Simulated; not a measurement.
# Fe4C4O12, PBE +U: a self-consistent calculation at fixed positions

Program: an electronic-structure code (development build), plane waves with its own PAW datasets. The cell matches entry 9015075 of the Crystallography Open Database, at 0.988 times its volume per atom.

## Input

Lengths are in Å, energies in eV and positions fractional. Keys for the starting density, mixing and convergence are left out.

```yaml
crystal:
  lattice:
    - [4.53029861, 2.61556013, 9.22395891]
    - [-2.2651493, 1.30778007, 4.61197945]
    - [0.0, -2.61557009, 4.61197945]
  atoms:
    - { symbol: Fe, position: [0.0, 0.0, 0.0] }
    - { symbol: Fe, position: [0.5, 0.0, 0.0] }
    - { symbol: Fe, position: [0.25, 0.5, 0.5] }
    - { symbol: Fe, position: [0.75, 0.5, 0.5] }
    - { symbol: C, position: [0.125, 0.25, 0.25] }
    - { symbol: C, position: [0.625, 0.25, 0.25] }
    - { symbol: C, position: [0.375, 0.75, 0.75] }
    - { symbol: C, position: [0.875, 0.75, 0.75] }
    - { symbol: O, position: [0.26435, 0.9713, 0.25] }
    - { symbol: O, position: [0.76435, 0.9713, 0.25] }
    - { symbol: O, position: [0.125, 0.5287, 0.9713] }
    - { symbol: O, position: [0.625, 0.5287, 0.9713] }
    - { symbol: O, position: [0.48565, 0.25, 0.5287] }
    - { symbol: O, position: [0.98565, 0.25, 0.5287] }
    - { symbol: O, position: [0.23565, 0.0287, 0.75] }
    - { symbol: O, position: [0.73565, 0.0287, 0.75] }
    - { symbol: O, position: [0.375, 0.4713, 0.0287] }
    - { symbol: O, position: [0.875, 0.4713, 0.0287] }
    - { symbol: O, position: [0.01435, 0.75, 0.4713] }
    - { symbol: O, position: [0.51435, 0.75, 0.4713] }
kpoints:
  mp_grid: { grid: [3, 5, 5], shift: [0.0, 0.0, 0.0] }
magnetization:
  spin_polarized: true
scf:
  occupations: { method: fermi_dirac }
hamiltonian:
  pseudopotentials: { kind: paw }
  xc: pbe
  hubbard:
    projectors: all-electron-ortho-atomic
    sites: [{ species: Fe, l: d, u_eff: 6.02 }]
basis:
  ecutwfc: 420
```

## Result

- Free energy: -25721.1505 eV per cell, -1286.0575 eV per atom (its zero depends on the PAW datasets)
- Energy extrapolated to zero smearing: -25721.1505 eV per cell
- Valence electrons: 152
- k-points at the start of the run: 38 (the crystal's symmetry wasn't imposed)
- Spin: collinear
- Total spin moment of the cell: about 0.0 μB

Electrons near each atom are the smooth valence density's integral over a sphere (radii in Å: Fe 1.40, C 1.06, O 0.95). The spheres may overlap, only waves up to 11 Å⁻¹ are summed, and the values aren't ionic charges. The spin moments are the program's own, from other spheres that don't overlap.

| Atom | Electrons | Spin moment, μB |
|---|---|---|
| Fe 1 | 15.98 | 3.38 |
| Fe 2 | 15.98 | 3.38 |
| Fe 3 | 15.98 | -3.38 |
| Fe 4 | 15.98 | -3.38 |
| C 5 | 6.29 | 0.00 |
| C 6 | 6.29 | 0.00 |
| C 7 | 6.29 | 0.00 |
| C 8 | 6.29 | 0.00 |
| O 9 | 6.10 | 0.00 |
| O 10 | 6.10 | 0.00 |
| O 11 | 6.10 | 0.00 |
| O 12 | 6.10 | 0.00 |
| O 13 | 6.10 | 0.00 |
| O 14 | 6.10 | 0.00 |
| O 15 | 6.10 | 0.00 |
| O 16 | 6.10 | 0.00 |
| O 17 | 6.10 | 0.00 |
| O 18 | 6.10 | 0.00 |
| O 19 | 6.10 | 0.00 |
| O 20 | 6.10 | 0.00 |

Long-wave Fourier components of the smooth valence density, as its integral over the cell times exp(-iG·r), in electrons:

| h k l | d, Å | Re | Im |
|---|---|---|---|
| 0 1 0 | 3.775 | -0.06 | 0.00 |
| 0 0 1 | 3.775 | 0.06 | 0.00 |
| 2 0 1 | 3.413 | 26.7 | 0.00 |
| 0 1 1 | 3.413 | 27.1 | 0.00 |
| 2 1 0 | 3.413 | 26.7 | 0.00 |
| 2 1 2 | 2.595 | 58.9 | 0.00 |
| 4 1 1 | 2.595 | 58.5 | 0.00 |
| 2 2 1 | 2.595 | 58.9 | 0.00 |
| 4 2 2 | 2.306 | -10.8 | 0.00 |
| 2 -1 0 | 2.265 | 24.7 | 0.00 |
| 0 1 -1 | 2.265 | 24.4 | 0.00 |
| 2 0 -1 | 2.265 | 24.7 | 0.00 |
| 4 1 2 | 2.261 | 0.11 | 0.00 |
| 4 2 1 | 2.261 | -0.11 | 0.00 |

This state isn't known to be the ground state.
